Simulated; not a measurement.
# Ti2Sb2, a composed functional: a self-consistent calculation at fixed positions

Program: an electronic-structure code (development build), plane waves with its own PAW datasets. The cell is a known structure type with other elements put in, at an estimated volume. It was generated, and needn't be a real material.

## Input

Lengths are in Å, energies in eV and positions fractional. Keys for the starting density, mixing and convergence are left out.

```yaml
crystal:
  lattice:
    - [4.04363348, 0.0, 0.0]
    - [-2.02181724, 3.5018921, 0.0]
    - [0.0, 0.0, 5.27072447]
  atoms:
    - { symbol: Ti, position: [0.0, 0.0, 0.0], spin: 1.0 }
    - { symbol: Ti, position: [0.0, 0.0, 0.5], spin: -1.0 }
    - { symbol: Sb, position: [0.3333, 0.6667, 0.25] }
    - { symbol: Sb, position: [0.6666, 0.3333, 0.75] }
kpoints:
  mp_grid: { grid: [5, 5, 4], shift: [0, 0, 0] }
magnetization:
  spin_polarized: true
scf:
  occupations: { method: fermi_dirac }
hamiltonian:
  pseudopotentials: { kind: paw }
  xc: { exchange: pbe, correlation: pbe, exx: { coeff: 0.176 } }
basis:
  ecutwfc: 420
```

## Result

- Free energy: -17973.2705 eV per cell, -4493.3176 eV per atom (its zero depends on the PAW datasets)
- Energy extrapolated to zero smearing: -17973.2530 eV per cell
- Valence electrons: 54
- k-points at the start of the run: 33
- Spin: collinear
- Total spin moment of the cell: about -0.4 μB

Electrons near each atom are the smooth valence density's integral over a sphere (radii in Å: Ti 1.40, Sb 1.40). The spheres may overlap, only waves up to 11 Å⁻¹ are summed, and the values aren't ionic charges. The spin moments are the program's own, from other spheres that don't overlap.

| Atom | Electrons | Spin moment, μB |
|---|---|---|
| Ti 1 | 11.27 | -0.18 |
| Ti 2 | 11.27 | -0.18 |
| Sb 3 | 13.52 | 0.01 |
| Sb 4 | 13.52 | 0.01 |

Long-wave Fourier components of the smooth valence density, as its integral over the cell times exp(-iG·r), in electrons:

| h k l | d, Å | Re | Im |
|---|---|---|---|
| 0 1 0 | 3.502 | 6.39 | 0.00 |
| 1 0 0 | 3.502 | 6.39 | 0.00 |
| 1 -1 0 | 3.502 | 6.39 | 0.00 |
| 0 1 1 | 2.917 | 15.0 | 0.00 |
| 0 1 -1 | 2.917 | -15.0 | 0.00 |
| 1 0 1 | 2.917 | -15.0 | 0.00 |
| 1 0 -1 | 2.917 | 15.0 | 0.00 |
| 1 -1 1 | 2.917 | 15.0 | 0.00 |
| 1 -1 -1 | 2.917 | -15.0 | 0.00 |
| 0 0 2 | 2.635 | -3.25 | 0.00 |
| 0 1 2 | 2.106 | 16.2 | 0.00 |
| 0 1 -2 | 2.106 | 16.2 | 0.00 |
| 1 0 2 | 2.106 | 16.2 | 0.00 |
| 1 0 -2 | 2.106 | 16.2 | 0.00 |

This state isn't known to be the ground state.
